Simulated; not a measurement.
# TlBa2Sb2, a composed functional: a self-consistent calculation at fixed positions

Program: an electronic-structure code (development build), plane waves with its own PAW datasets. The cell is a known structure type with other elements put in, at an estimated volume. It was generated, and needn't be a real material.

## Input

Lengths are in Å, energies in eV and positions fractional. Keys for the starting density, mixing and convergence are left out.

```yaml
crystal:
  lattice:
    - [-2.411223, 3.859785, 4.970456]
    - [4.822447, 0.0, 0.0]
    - [2.411223, 3.859785, -4.970456]
  atoms:
    - { symbol: Tl, position: [0.0, 0.0, 0.0] }
    - { symbol: Ba, position: [0.72021, 0.22021, 0.27979] }
    - { symbol: Ba, position: [0.27979, 0.77979, 0.72021] }
    - { symbol: Sb, position: [0.7016, 0.5, 0.7016] }
    - { symbol: Sb, position: [0.2984, 0.5, 0.2984] }
kpoints:
  mp_grid: { grid: [3, 4, 3], shift: [0.5, 0.0, 0.5] }
magnetization:
  spin_polarized: false
scf:
  occupations: { method: gaussian, width: 0.1951 }
  lower_state_search: "off"
hamiltonian:
  pseudopotentials: { kind: paw }
  xc: { exchange: r2scan, correlation: pbesol }
basis:
  ecutwfc: 500
```

## Result

- Free energy: -36443.5925 eV per cell, -7288.7185 eV per atom (its zero depends on the PAW datasets)
- Energy extrapolated to zero smearing: -36443.5582 eV per cell
- Valence electrons: 63
- k-points at the start of the run: 14
- Spin: not polarised

Electrons near each atom are the smooth valence density's integral over a sphere (radii in Å: Tl 1.40, Ba 1.40, Sb 1.40). The spheres may overlap, only waves up to 11 Å⁻¹ are summed, and the values aren't ionic charges.

| Atom | Electrons |
|---|---|
| Tl 1 | 11.27 |
| Ba 2 | 7.36 |
| Ba 3 | 7.36 |
| Sb 4 | 13.13 |
| Sb 5 | 13.13 |

Long-wave Fourier components of the smooth valence density, as its integral over the cell times exp(-iG·r), in electrons:

| h k l | d, Å | Re | Im |
|---|---|---|---|
| 1 0 0 | 6.097 | 0.40 | 0.00 |
| 0 0 1 | 6.097 | 0.40 | 0.00 |
| 1 0 -1 | 4.971 | 22.6 | 0.00 |
| 0 1 0 | 4.339 | -11.4 | 0.00 |
| 1 -1 -1 | 4.339 | -11.4 | 0.00 |
| 0 1 1 | 4.090 | 5.10 | 0.00 |
| 1 -1 0 | 4.090 | 5.10 | 0.00 |
| 1 0 1 | 3.860 | 0.78 | 0.00 |
| 1 -1 -2 | 3.158 | 19.8 | 0.00 |
| 2 -1 -1 | 3.158 | 19.8 | 0.00 |
| 0 1 -1 | 3.158 | 19.8 | 0.00 |
| 1 1 0 | 3.158 | 19.8 | 0.00 |
| 2 0 0 | 3.049 | -14.3 | 0.00 |
| 0 0 2 | 3.049 | -14.3 | 0.00 |

This state isn't known to be the ground state.
